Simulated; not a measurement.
# BaNiY2Ag5, r2SCAN: a self-consistent calculation at fixed positions

Program: an electronic-structure code (development build), plane waves with its own PAW datasets. The cell is a known structure type with other elements put in, at an estimated volume. It was generated, and needn't be a real material.

## Input

Lengths are in Å, energies in eV and positions fractional. Keys for the starting density, mixing and convergence are left out.

```yaml
crystal:
  lattice:
    - [0.0, 6.529244, 0.0]
    - [4.264296, 0.0, 0.0]
    - [2.132148, 3.264622, -6.415092]
  atoms:
    - { symbol: Ba, position: [0.0, 0.0, 0.0] }
    - { symbol: Ni, position: [0.5, 0.5, 0.0] }
    - { symbol: "Y", position: [0.7029, 0.2029, 0.5942] }
    - { symbol: "Y", position: [0.2971, 0.7971, 0.4058] }
    - { symbol: Ag, position: [0.112, 0.352, 0.296] }
    - { symbol: Ag, position: [0.592, 0.352, 0.296] }
    - { symbol: Ag, position: [0.888, 0.648, 0.704] }
    - { symbol: Ag, position: [0.408, 0.648, 0.704] }
    - { symbol: Ag, position: [0.5, 0.0, 0.0] }
kpoints:
  mp_grid: { grid: [3, 5, 3], shift: [0.0, 0.0, 0.5] }
magnetization:
  spin_polarized: false
scf:
  occupations: { method: fermi_dirac }
  lower_state_search: "off"
hamiltonian:
  pseudopotentials: { kind: paw }
  xc: r2scan
basis:
  ecutwfc: 500
```

## Result

- Free energy: -57543.5011 eV per cell, -6393.7223 eV per atom (its zero depends on the PAW datasets)
- Energy extrapolated to zero smearing: -57543.4086 eV per cell
- Valence electrons: 145
- k-points at the start of the run: 16
- Spin: not polarised

Electrons near each atom are the smooth valence density's integral over a sphere (radii in Å: Ba 1.40, Ni 1.38, Y 1.40, Ag 1.40). The spheres may overlap, only waves up to 11 Å⁻¹ are summed, and the values aren't ionic charges.

| Atom | Electrons |
|---|---|
| Ba 1 | 7.42 |
| Ni 2 | 18.56 |
| Y 3 | 9.25 |
| Y 4 | 9.25 |
| Ag 5 | 18.39 |
| Ag 6 | 18.39 |
| Ag 7 | 18.39 |
| Ag 8 | 18.39 |
| Ag 9 | 18.83 |

Long-wave Fourier components of the smooth valence density, as its integral over the cell times exp(-iG·r), in electrons:

| h k l | d, Å | Re | Im |
|---|---|---|---|
| 0 0 1 | 6.415 | 6.97 | 0.00 |
| 1 0 0 | 5.819 | -33.9 | 0.00 |
| 1 0 1 | 5.819 | -33.9 | 0.00 |
| 0 1 0 | 4.047 | -26.9 | 0.00 |
| 0 1 1 | 4.047 | -26.9 | 0.00 |
| 1 0 2 | 3.578 | -11.4 | 0.00 |
| 1 0 -1 | 3.578 | -11.4 | 0.00 |
| 1 1 1 | 3.570 | -3.90 | 0.00 |
| 1 -1 0 | 3.570 | -3.90 | 0.00 |
| 2 0 1 | 3.265 | -10.1 | 0.00 |
| 0 0 2 | 3.208 | -8.71 | 0.00 |
| 1 1 0 | 3.120 | 12.8 | 0.00 |
| 1 1 2 | 3.120 | 12.8 | 0.00 |
| 1 -1 1 | 3.120 | 12.8 | 0.00 |

This state isn't known to be the ground state.
